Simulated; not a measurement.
# O6Sr2CuTe, r2SCAN: a self-consistent calculation at fixed positions

Program: an electronic-structure code (development build), plane waves with its own PAW datasets. The cell is strained, with displaced atoms. It was generated, and needn't be a real material.

## Input

Lengths are in Å, energies in eV and positions fractional. Keys for the starting density, mixing and convergence are left out.

```yaml
crystal:
  lattice:
    - [0.068983, 5.241467, -0.060396]
    - [5.444073, 0.068983, 0.041121]
    - [2.724475, 2.702303, -4.167061]
  atoms:
    - { symbol: O, position: [0.178728, 0.319511, 0.027219] }
    - { symbol: O, position: [0.334866, 0.82047, 0.955828] }
    - { symbol: O, position: [0.775931, 0.711762, 0.971797] }
    - { symbol: O, position: [0.669151, 0.188168, 0.070159] }
    - { symbol: O, position: [0.281791, 0.249727, 0.455865] }
    - { symbol: O, position: [0.686097, 0.71312, 0.64588] }
    - { symbol: Sr, position: [0.735488, 0.23847, 0.509931] }
    - { symbol: Sr, position: [0.245039, 0.700771, 0.508924] }
    - { symbol: Cu, position: [0.990427, 0.998151, 0.992015] }
    - { symbol: Te, position: [0.523318, 0.496546, 0.018168] }
kpoints:
  mp_grid: { grid: [4, 4, 4], shift: [0.5, 0.0, 0.0] }
magnetization:
  spin_polarized: true
scf:
  occupations: { method: cold, width: 0.0116 }
hamiltonian:
  pseudopotentials: { kind: paw }
  xc: r2scan
basis:
  ecutwfc: 500
```

## Result

- Free energy: -24145.0653 eV per cell, -2414.5065 eV per atom (its zero depends on the PAW datasets)
- Energy extrapolated to zero smearing: -24145.0653 eV per cell
- Valence electrons: 91
- k-points at the start of the run: 32
- Spin: collinear
- Total spin moment of the cell: about -1.0 μB

Electrons near each atom are the smooth valence density's integral over a sphere (radii in Å: O 0.95, Sr 1.40, Cu 1.40, Te 1.40). The spheres may overlap, only waves up to 11 Å⁻¹ are summed, and the values aren't ionic charges. The spin moments are the program's own, from other spheres that don't overlap.

| Atom | Electrons | Spin moment, μB |
|---|---|---|
| O 1 | 5.75 | -0.11 |
| O 2 | 5.82 | -0.11 |
| O 3 | 6.12 | -0.04 |
| O 4 | 5.93 | -0.05 |
| O 5 | 5.87 | -0.02 |
| O 6 | 6.21 | -0.02 |
| Sr 7 | 8.14 | 0.00 |
| Sr 8 | 8.09 | 0.00 |
| Cu 9 | 18.72 | -0.64 |
| Te 10 | 17.74 | 0.00 |

Long-wave Fourier components of the smooth valence density, as the integral over the cell of the density times exp(-iG·r), in electrons:

| h k l | d, Å | Re | Im |
|---|---|---|---|
| 0 1 0 | 4.586 | 2.61 | -0.29 |
| 0 1 1 | 4.521 | -3.37 | 3.76 |
| 1 0 1 | 4.479 | 1.90 | 5.77 |
| 1 0 0 | 4.387 | -0.92 | 2.79 |
| 0 0 1 | 4.156 | 26.8 | 2.23 |
| 1 1 1 | 3.825 | 23.1 | -5.51 |
| 1 -1 0 | 3.726 | 22.6 | 2.10 |
| 1 1 2 | 2.823 | 24.9 | 1.00 |
| 1 -1 1 | 2.813 | 22.1 | 2.46 |
| 1 1 0 | 2.806 | 19.3 | -0.28 |
| 1 -1 -1 | 2.738 | 22.7 | -2.32 |
| 0 2 1 | 2.721 | 24.8 | 4.32 |
| 2 0 1 | 2.620 | 23.3 | -2.90 |
| 0 1 -1 | 2.485 | 15.2 | 1.36 |

This state isn't known to be the ground state.
